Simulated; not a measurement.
# Ni2Cr4O8, r2SCAN: a self-consistent calculation at fixed positions

Program: an electronic-structure code (development build), plane waves with its own PAW datasets. The cell is strained, with displaced atoms. It was generated, and needn't be a real material.

## Input

Lengths are in Å, energies in eV and positions fractional. Keys for the starting density, mixing and convergence are left out.

```yaml
crystal:
  lattice:
    - [-0.002163, 5.740581, 0.017556]
    - [5.805736, -0.002163, 0.026898]
    - [2.882156, 2.856397, -4.175709]
  atoms:
    - { symbol: Ni, position: [0.626384, 0.370885, 0.25776] }
    - { symbol: Ni, position: [0.383112, 0.640289, 0.74166] }
    - { symbol: Cr, position: [0.005634, 0.002042, 0.998606] }
    - { symbol: Cr, position: [0.994137, 0.499104, 0.50969] }
    - { symbol: Cr, position: [0.503108, 0.999718, 0.008783] }
    - { symbol: Cr, position: [0.989813, 0.993214, 0.510199] }
    - { symbol: O, position: [0.215862, 0.244232, 0.523807] }
    - { symbol: O, position: [0.224482, 0.748048, 0.029855] }
    - { symbol: O, position: [0.770198, 0.242297, 0.521911] }
    - { symbol: O, position: [0.224161, 0.208676, 0.042767] }
    - { symbol: O, position: [0.792554, 0.770937, 0.475285] }
    - { symbol: O, position: [0.766635, 0.786891, 0.950356] }
    - { symbol: O, position: [0.232336, 0.766521, 0.456575] }
    - { symbol: O, position: [0.769832, 0.251452, 0.96295] }
kpoints:
  mp_grid: { grid: [4, 4, 4], shift: [0.5, 0.0, 0.5] }
magnetization:
  spin_polarized: false
scf:
  occupations: { method: fermi_dirac, width: 0.095 }
  lower_state_search: "off"
hamiltonian:
  pseudopotentials: { kind: paw }
  xc: r2scan
basis:
  ecutwfc: 500
```

## Result

- Free energy: -29768.6972 eV per cell, -2126.3355 eV per atom (its zero depends on the PAW datasets)
- Energy extrapolated to zero smearing: -29768.4321 eV per cell
- Valence electrons: 140
- k-points at the start of the run: 32
- Spin: not polarised

Electrons near each atom are the smooth valence density's integral over a sphere (radii in Å: Ni 1.38, Cr 1.40, O 0.95). The spheres may overlap, only waves up to 11 Å⁻¹ are summed, and the values aren't ionic charges.

| Atom | Electrons |
|---|---|
| Ni 1 | 17.83 |
| Ni 2 | 17.75 |
| Cr 3 | 14.21 |
| Cr 4 | 14.61 |
| Cr 5 | 14.21 |
| Cr 6 | 14.76 |
| O 7 | 5.76 |
| O 8 | 5.76 |
| O 9 | 5.79 |
| O 10 | 5.76 |
| O 11 | 5.81 |
| O 12 | 5.79 |
| O 13 | 5.82 |
| O 14 | 5.79 |

Long-wave Fourier components of the smooth valence density, as the integral over the cell of the density times exp(-iG·r), in electrons:

| h k l | d, Å | Re | Im |
|---|---|---|---|
| 0 1 0 | 4.796 | 6.37 | 0.99 |
| 0 1 1 | 4.754 | 4.21 | -0.22 |
| 1 0 0 | 4.752 | 6.98 | 1.62 |
| 1 0 1 | 4.725 | -6.77 | -0.13 |
| 0 0 1 | 4.198 | -1.78 | 0.59 |
| 1 -1 0 | 4.084 | -1.11 | -0.11 |
| 1 1 1 | 4.080 | 1.18 | -1.62 |
| 1 1 0 | 2.942 | 27.7 | -1.30 |
| 1 -1 1 | 2.930 | -28.0 | 0.96 |
| 1 -1 -1 | 2.924 | 27.6 | -1.03 |
| 1 1 2 | 2.910 | -27.6 | 4.27 |
| 0 2 1 | 2.903 | 26.9 | -3.56 |
| 2 0 1 | 2.870 | -27.8 | -1.79 |
| 0 1 -1 | 2.530 | 34.1 | -0.47 |

This state isn't known to be the ground state. Spin polarisation was switched off, and a magnetic state may lie much lower.
